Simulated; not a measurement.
# Li16Cl15, r2SCAN: a self-consistent calculation at fixed positions

Program: an electronic-structure code (development build), plane waves with its own PAW datasets. The cell is a crystal's, with a point defect. It was generated, and needn't be a real material.

## Input

Lengths are in Å, energies in eV and positions fractional. Keys for the starting density, mixing and convergence are left out.

```yaml
crystal:
  lattice:
    - [-5.15370419, 5.15370419, 5.15370419]
    - [5.15370419, -5.15370419, 5.15370419]
    - [5.15370419, 5.15370419, -5.15370419]
  atoms:
    - { symbol: Li, position: [0.002668999, 0.002668999, 0.0], spin: 0.1667 }
    - { symbol: Li, position: [0.002668999, 0.25, 0.752668999], spin: 0.1667 }
    - { symbol: Li, position: [0.0, 0.5, 0.5] }
    - { symbol: Li, position: [0.0, 0.75, 0.25] }
    - { symbol: Li, position: [0.25, 0.002668999, 0.752668999], spin: 0.1667 }
    - { symbol: Li, position: [0.25, 0.25, 0.5] }
    - { symbol: Li, position: [0.25, 0.497331001, 0.247331001], spin: 0.1667 }
    - { symbol: Li, position: [0.25, 0.75, 0.0] }
    - { symbol: Li, position: [0.5, 0.0, 0.5] }
    - { symbol: Li, position: [0.497331001, 0.25, 0.247331001], spin: 0.1667 }
    - { symbol: Li, position: [0.497331001, 0.497331001, 0.0], spin: 0.1667 }
    - { symbol: Li, position: [0.5, 0.75, 0.75] }
    - { symbol: Li, position: [0.75, 0.0, 0.25] }
    - { symbol: Li, position: [0.75, 0.25, 0.0] }
    - { symbol: Li, position: [0.75, 0.5, 0.75] }
    - { symbol: Li, position: [0.75, 0.75, 0.5] }
    - { symbol: Cl, position: [0.5, 0.5, 0.5] }
    - { symbol: Cl, position: [0.5, 0.75, 0.25] }
    - { symbol: Cl, position: [0.5, 0.0, 0.0] }
    - { symbol: Cl, position: [0.5, 0.25, 0.75] }
    - { symbol: Cl, position: [0.75, 0.5, 0.25] }
    - { symbol: Cl, position: [0.75, 0.75, 0.0] }
    - { symbol: Cl, position: [0.75, 0.0, 0.75] }
    - { symbol: Cl, position: [0.75, 0.25, 0.5] }
    - { symbol: Cl, position: [0.0, 0.5, 0.0] }
    - { symbol: Cl, position: [0.0, 0.75, 0.75] }
    - { symbol: Cl, position: [0.0, 0.0, 0.5] }
    - { symbol: Cl, position: [0.0, 0.25, 0.25] }
    - { symbol: Cl, position: [0.25, 0.5, 0.75] }
    - { symbol: Cl, position: [0.25, 0.75, 0.5] }
    - { symbol: Cl, position: [0.25, 0.0, 0.25] }
kpoints:
  mp_grid: { grid: [3, 3, 3], shift: [0.0, 0.0, 0.0] }
magnetization:
  spin_polarized: true
scf:
  occupations: { method: fermi_dirac }
hamiltonian:
  pseudopotentials: { kind: paw }
  xc: r2scan
basis:
  ecutwfc: 500
```

## Result

- Free energy: -19596.0836 eV per cell, -632.1317 eV per atom (its zero depends on the PAW datasets)
- Energy extrapolated to zero smearing: -19596.0828 eV per cell
- Valence electrons: 153
- k-points at the start of the run: 4
- Spin: collinear
- Total spin moment of the cell: about 1.0 μB

Electrons near each atom are the smooth valence density's integral over a sphere (radii in Å: Li 1.40, Cl 1.28). The spheres may overlap, only waves up to 11 Å⁻¹ are summed, and the values aren't ionic charges. The spin moments are the program's own, from other spheres that don't overlap.

| Atom | Electrons | Spin moment, μB |
|---|---|---|
| Li 1 | 2.54 | 0.02 |
| Li 2 | 2.54 | 0.02 |
| Li 3 | 2.61 | 0.00 |
| Li 4 | 2.61 | 0.00 |
| Li 5 | 2.54 | 0.02 |
| Li 6 | 2.61 | 0.00 |
| Li 7 | 2.54 | 0.02 |
| Li 8 | 2.61 | 0.00 |
| Li 9 | 2.61 | 0.00 |
| Li 10 | 2.54 | 0.02 |
| Li 11 | 2.54 | 0.02 |
| Li 12 | 2.61 | 0.00 |
| Li 13 | 2.61 | 0.00 |
| Li 14 | 2.61 | 0.00 |
| Li 15 | 2.61 | 0.00 |
| Li 16 | 2.61 | 0.00 |
| Cl 17 | 6.28 | 0.01 |
| Cl 18 | 6.28 | 0.01 |
| Cl 19 | 6.28 | 0.01 |
| Cl 20 | 6.28 | 0.01 |
| Cl 21 | 6.28 | 0.01 |
| Cl 22 | 6.28 | 0.00 |
| Cl 23 | 6.28 | 0.01 |
| Cl 24 | 6.28 | 0.00 |
| Cl 25 | 6.28 | 0.01 |
| Cl 26 | 6.28 | 0.01 |
| Cl 27 | 6.28 | 0.01 |
| Cl 28 | 6.28 | 0.01 |
| Cl 29 | 6.28 | 0.01 |
| Cl 30 | 6.28 | 0.00 |
| Cl 31 | 6.28 | 0.01 |

Long-wave Fourier components of the smooth valence density, as its integral over the cell times exp(-iG·r), in electrons:

| h k l | d, Å | Re | Im |
|---|---|---|---|
| 0 0 1 | 7.288 | -6.04 | 0.00 |
| 0 1 0 | 7.288 | 0.00 | 6.04 |
| 0 1 -1 | 7.288 | 0.00 | 6.04 |
| 1 0 0 | 7.288 | 0.00 | 6.04 |
| 1 0 -1 | 7.288 | 0.00 | 6.04 |
| 1 -1 0 | 7.288 | -6.04 | 0.00 |
| 1 1 -1 | 5.154 | 5.51 | 0.00 |
| 1 -1 1 | 5.154 | -5.51 | 0.00 |
| 1 -1 -1 | 5.154 | -5.51 | 0.00 |
| 0 1 1 | 4.208 | 0.00 | 4.76 |
| 0 1 -2 | 4.208 | 0.00 | 4.76 |
| 1 0 1 | 4.208 | 0.00 | 4.76 |
| 1 0 -2 | 4.208 | 0.00 | 4.76 |
| 1 -2 0 | 4.208 | 0.00 | -4.76 |

This state isn't known to be the ground state.
